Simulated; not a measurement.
# Re2Si4, r2SCAN with spin-orbit coupling: a self-consistent calculation at fixed positions

Program: an electronic-structure code (development build), plane waves with its own PAW datasets. The cell is a known structure type with other elements put in, at an estimated volume. It was generated, and needn't be a real material.

## Input

Lengths are in Å, energies in eV and positions fractional. Keys for the starting density, mixing and convergence are left out.

```yaml
crystal:
  lattice:
    - [1.716611, 2.973254, 0.0]
    - [-1.716611, 2.973254, 0.0]
    - [0.0, 0.0, 8.852979]
  atoms:
    - { symbol: Re, position: [0.3333, 0.3334, 0.25] }
    - { symbol: Re, position: [0.6666, 0.6667, 0.75] }
    - { symbol: Si, position: [0.3333, 0.3334, 0.548] }
    - { symbol: Si, position: [0.6666, 0.6667, 0.048] }
    - { symbol: Si, position: [0.3333, 0.3334, 0.952] }
    - { symbol: Si, position: [0.6667, 0.6667, 0.452] }
kpoints:
  mp_grid: { grid: [6, 6, 2], shift: [0.0, 0.0, 0.5] }
magnetization:
  noncollinear: true
  spin_orbit: true
scf:
  occupations: { method: methfessel_paxton, width: 0.2597 }
hamiltonian:
  pseudopotentials: { kind: paw_fr }
  xc: r2scan
basis:
  ecutwfc: 500
```

## Result

- Free energy: -24263.6730 eV per cell, -4043.9455 eV per atom (its zero depends on the PAW datasets)
- Energy extrapolated to zero smearing: -24263.6678 eV per cell
- Valence electrons: 46
- k-points at the start of the run: 36
- Spin: spinor wavefunctions, with every site's spin moment under 0.01 μB

Electrons near each atom are the smooth valence density's integral over a sphere (radii in Å: Re 1.40, Si 1.40). The spheres may overlap, only waves up to 11 Å⁻¹ are summed, and the values aren't ionic charges.

| Atom | Electrons |
|---|---|
| Re 1 | 13.56 |
| Re 2 | 13.56 |
| Si 3 | 4.24 |
| Si 4 | 4.24 |
| Si 5 | 4.24 |
| Si 6 | 4.24 |

Long-wave Fourier components of the smooth valence density, as the integral over the cell of the density times exp(-iG·r), in electrons:

| h k l | d, Å | Re | Im |
|---|---|---|---|
| 0 0 2 | 4.426 | -15.1 | 0.00 |
| 0 1 0 | 2.973 | -10.3 | 0.00 |
| 1 0 0 | 2.973 | -10.3 | 0.00 |
| 1 1 0 | 2.973 | -10.3 | 0.00 |
| 0 1 1 | 2.818 | -12.4 | 0.00 |
| 0 1 -1 | 2.818 | 12.4 | 0.00 |
| 1 0 1 | 2.818 | -12.4 | 0.00 |
| 1 0 -1 | 2.818 | 12.4 | 0.00 |
| 1 1 1 | 2.818 | 12.4 | 0.00 |
| 1 1 -1 | 2.818 | -12.4 | 0.00 |
| 0 1 2 | 2.468 | 5.44 | 0.00 |
| 0 1 -2 | 2.468 | 5.44 | 0.00 |
| 1 0 2 | 2.468 | 5.44 | 0.00 |
| 1 0 -2 | 2.468 | 5.44 | 0.00 |

This state isn't known to be the ground state.
